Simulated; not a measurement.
# Tl3Pt3, PBE: a self-consistent calculation at fixed positions

Program: an electronic-structure code (development build), plane waves with its own PAW datasets. The cell is a slab in vacuum. It was generated, and needn't be a real material.

## Input

Lengths are in Å, energies in eV and positions fractional. Keys for the starting density, mixing and convergence are left out.

```yaml
crystal:
  lattice:
    - [5.616769, 0.0, 0.0]
    - [0.255365, 4.6043, 0.0]
    - [0.0, 0.0, 20.19772361]
  atoms:
    - { symbol: Tl, position: [0.856277, 0.021728, 0.53402995] }
    - { symbol: Tl, position: [0.359826, 0.006531, 0.54244046] }
    - { symbol: Tl, position: [0.604107, 0.963151, 0.4271795] }
    - { symbol: Pt, position: [0.084535, 0.995342, 0.42083951] }
    - { symbol: Pt, position: [0.629571, 0.497967, 0.4910724] }
    - { symbol: Pt, position: [0.108532, 0.4852, 0.5791605] }
kpoints:
  mp_grid: { grid: [3, 4, 1], shift: [0.0, 0.0, 0.0] }
magnetization:
  spin_polarized: false
scf:
  occupations: { method: fermi_dirac }
  lower_state_search: "off"
hamiltonian:
  pseudopotentials: { kind: paw }
  xc: pbe
efield:
  axis: 3
  dipole_correction: true
basis:
  ecutwfc: 420
```

## Result

- Free energy: -71894.9473 eV per cell, -11982.4912 eV per atom (its zero depends on the PAW datasets)
- Energy extrapolated to zero smearing: -71894.8784 eV per cell
- Valence electrons: 93
- k-points at the start of the run: 7
- Spin: not polarised

Electrons near each atom are the smooth valence density's integral over a sphere (radii in Å: Tl 1.40, Pt 1.40). The spheres may overlap, only waves up to 11 Å⁻¹ are summed, and the values aren't ionic charges.

| Atom | Electrons |
|---|---|
| Tl 1 | 11.62 |
| Tl 2 | 11.48 |
| Tl 3 | 11.58 |
| Pt 4 | 16.85 |
| Pt 5 | 17.00 |
| Pt 6 | 16.79 |

Long-wave Fourier components of the smooth valence density, as its integral over the cell times exp(-iG·r), in electrons:

| h k l | d, Å | Re | Im |
|---|---|---|---|
| 0 0 1 | 20.198 | -85.3 | -0.56 |
| 0 0 2 | 10.099 | 64.7 | 0.36 |
| 0 0 3 | 6.733 | -37.5 | 0.96 |
| 1 0 0 | 5.608 | 6.30 | 0.15 |
| 1 0 1 | 5.404 | 0.53 | 1.51 |
| 1 0 -1 | 5.404 | -8.83 | -4.86 |
| 0 0 4 | 5.049 | 11.4 | -3.25 |
| 1 0 2 | 4.903 | -9.65 | 0.07 |
| 1 0 -2 | 4.903 | 6.67 | 11.3 |
| 0 1 0 | 4.604 | 13.9 | -0.64 |
| 0 1 1 | 4.489 | -10.1 | -11.6 |
| 0 1 -1 | 4.489 | -14.4 | 13.0 |
| 1 0 3 | 4.309 | 18.3 | -3.93 |
| 1 0 -3 | 4.309 | -1.12 | -17.4 |

This state isn't known to be the ground state.
